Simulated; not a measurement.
# PtCr3, r2SCAN: a self-consistent calculation at fixed positions

Program: an electronic-structure code (development build), plane waves with its own PAW datasets. The cell is a known structure type with other elements put in, at an estimated volume. It was generated, and needn't be a real material.

## Input

Lengths are in Å, energies in eV and positions fractional. Keys for the starting density, mixing and convergence are left out.

```yaml
crystal:
  lattice:
    - [3.784044, 0.0, 0.0]
    - [0.0, 3.784044, 0.0]
    - [0.0, 0.0, 3.784044]
  atoms:
    - { symbol: Pt, position: [0.0, 0.0, 0.0] }
    - { symbol: Cr, position: [0.0, 0.5, 0.5], spin: 3.0 }
    - { symbol: Cr, position: [0.5, 0.0, 0.5], spin: 3.0 }
    - { symbol: Cr, position: [0.5, 0.5, 0.0], spin: 3.0 }
kpoints:
  mp_grid: { grid: [5, 5, 5], shift: [0.0, 0.0, 0.0] }
magnetization:
  spin_polarized: true
scf:
  occupations: { method: gaussian, width: 0.0816 }
hamiltonian:
  pseudopotentials: { kind: paw }
  xc: r2scan
basis:
  ecutwfc: 500
```

## Result

- Free energy: -22685.3297 eV per cell, -5671.3324 eV per atom (its zero depends on the PAW datasets)
- Energy extrapolated to zero smearing: -22685.3259 eV per cell
- Valence electrons: 60
- k-points at the start of the run: 63 (the crystal's symmetry wasn't imposed)
- Spin: collinear
- Total spin moment of the cell: about 3.3 μB

Electrons near each atom are the smooth valence density's integral over a sphere (radii in Å: Pt 1.40, Cr 1.40). The spheres may overlap, only waves up to 11 Å⁻¹ are summed, and the values aren't ionic charges. The spin moments are the program's own, from other spheres that don't overlap.

| Atom | Electrons | Spin moment, μB |
|---|---|---|
| Pt 1 | 17.34 | 0.01 |
| Cr 2 | 13.57 | -2.95 |
| Cr 3 | 13.54 | 2.99 |
| Cr 4 | 13.54 | 2.99 |

Long-wave Fourier components of the smooth valence density, as the integral over the cell of the density times exp(-iG·r), in electrons:

| h k l | d, Å | Re | Im |
|---|---|---|---|
| 0 0 1 | 3.784 | 2.24 | 0.00 |
| 0 1 0 | 3.784 | 2.24 | 0.00 |
| 1 0 0 | 3.784 | 2.31 | 0.00 |
| 0 1 1 | 2.676 | 1.04 | 0.00 |
| 0 1 -1 | 2.676 | 1.04 | 0.00 |
| 1 0 1 | 2.676 | 1.02 | 0.00 |
| 1 0 -1 | 2.676 | 1.02 | 0.00 |
| 1 1 0 | 2.676 | 1.02 | 0.00 |
| 1 -1 0 | 2.676 | 1.02 | 0.00 |
| 1 1 1 | 2.185 | 29.0 | 0.00 |
| 1 1 -1 | 2.185 | 29.0 | 0.00 |
| 1 -1 1 | 2.185 | 29.0 | 0.00 |
| 1 -1 -1 | 2.185 | 29.0 | 0.00 |
| 0 0 2 | 1.892 | 24.4 | 0.00 |

This state isn't known to be the ground state.
